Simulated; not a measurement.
# FeTe2S4, PBE with spin-orbit coupling: a self-consistent calculation at fixed positions

Program: an electronic-structure code (development build), plane waves with its own PAW datasets. The cell is a known structure type with other elements put in, at an estimated volume. It was generated, and needn't be a real material.

## Input

Lengths are in Å, energies in eV and positions fractional. Keys for the starting density, mixing and convergence are left out.

```yaml
crystal:
  lattice:
    - [3.879703, 0.0, 0.0]
    - [-1.939852, 3.359925, 0.0]
    - [0.0, 0.0, 12.800685]
  atoms:
    - { symbol: Fe, position: [0.0, 0.0, 0.5], spin: 4, spin_axis: [1.0, 0.0, 0.0] }
    - { symbol: Te, position: [0.3333, 0.6667, 0.2092] }
    - { symbol: Te, position: [0.6667, 0.3333, 0.7908] }
    - { symbol: S, position: [0.3333, 0.6667, 0.8694] }
    - { symbol: S, position: [0.6667, 0.3333, 0.1306] }
    - { symbol: S, position: [0.3333, 0.6667, 0.3927] }
    - { symbol: S, position: [0.6667, 0.3333, 0.6073] }
kpoints:
  mp_grid: { grid: [5, 5, 2], shift: [0.0, 0.0, 0.0] }
magnetization:
  noncollinear: true
  spin_orbit: true
scf:
  occupations: { method: methfessel_paxton, width: 0.1497 }
hamiltonian:
  pseudopotentials: { kind: paw_fr }
  xc: pbe
basis:
  ecutwfc: 420
```

## Result

- Free energy: -22049.5703 eV per cell, -3149.9386 eV per atom (its zero depends on the PAW datasets)
- Energy extrapolated to zero smearing: -22049.5677 eV per cell
- Valence electrons: 72
- k-points at the start of the run: 26
- Spin: spinor wavefunctions
- Total spin moment of the cell: about (2.8, -1.5, 0.1) μB

Electrons near each atom are the smooth valence density's integral over a sphere (radii in Å: Fe 1.40, Te 1.40, S 1.32). The spheres may overlap, only waves up to 11 Å⁻¹ are summed, and the values aren't ionic charges. The spin moments are the program's own, under a smooth weight round each atom that overlaps its neighbours', so an atom can show some of a neighbour's spin and they needn't add up to the total.

| Atom | Electrons | Spin moment (x, y, z), μB |
|---|---|---|
| Fe 1 | 15.01 | 2.65, -1.46, 0.11 |
| Te 2 | 14.24 | -0.03, 0.02, 0.00 |
| Te 3 | 14.24 | -0.03, 0.02, 0.00 |
| S 4 | 5.46 | -0.01, 0.01, 0.00 |
| S 5 | 5.46 | -0.01, 0.01, 0.00 |
| S 6 | 5.36 | 0.05, -0.03, 0.00 |
| S 7 | 5.36 | 0.05, -0.03, 0.00 |

Long-wave Fourier components of the smooth valence density, as its integral over the cell times exp(-iG·r), in electrons:

| h k l | d, Å | Re | Im |
|---|---|---|---|
| 0 0 1 | 12.801 | -8.98 | 0.00 |
| 0 0 2 | 6.400 | -7.89 | 0.00 |
| 0 0 3 | 4.267 | -32.2 | 0.00 |
| 0 1 0 | 3.360 | -4.35 | 0.00 |
| 1 -1 0 | 3.360 | -4.37 | 0.00 |
| 1 0 0 | 3.360 | -4.35 | 0.00 |
| 0 1 1 | 3.250 | 2.01 | 0.00 |
| 0 1 -1 | 3.250 | -30.1 | 0.00 |
| 1 -1 1 | 3.250 | 2.00 | 0.00 |
| 1 -1 -1 | 3.250 | -30.1 | 0.00 |
| 1 0 1 | 3.250 | -30.1 | 0.00 |
| 1 0 -1 | 3.250 | 2.01 | 0.00 |
| 0 0 4 | 3.200 | 10.8 | 0.00 |
| 0 1 2 | 2.975 | 18.1 | 0.00 |

This state isn't known to be the ground state.
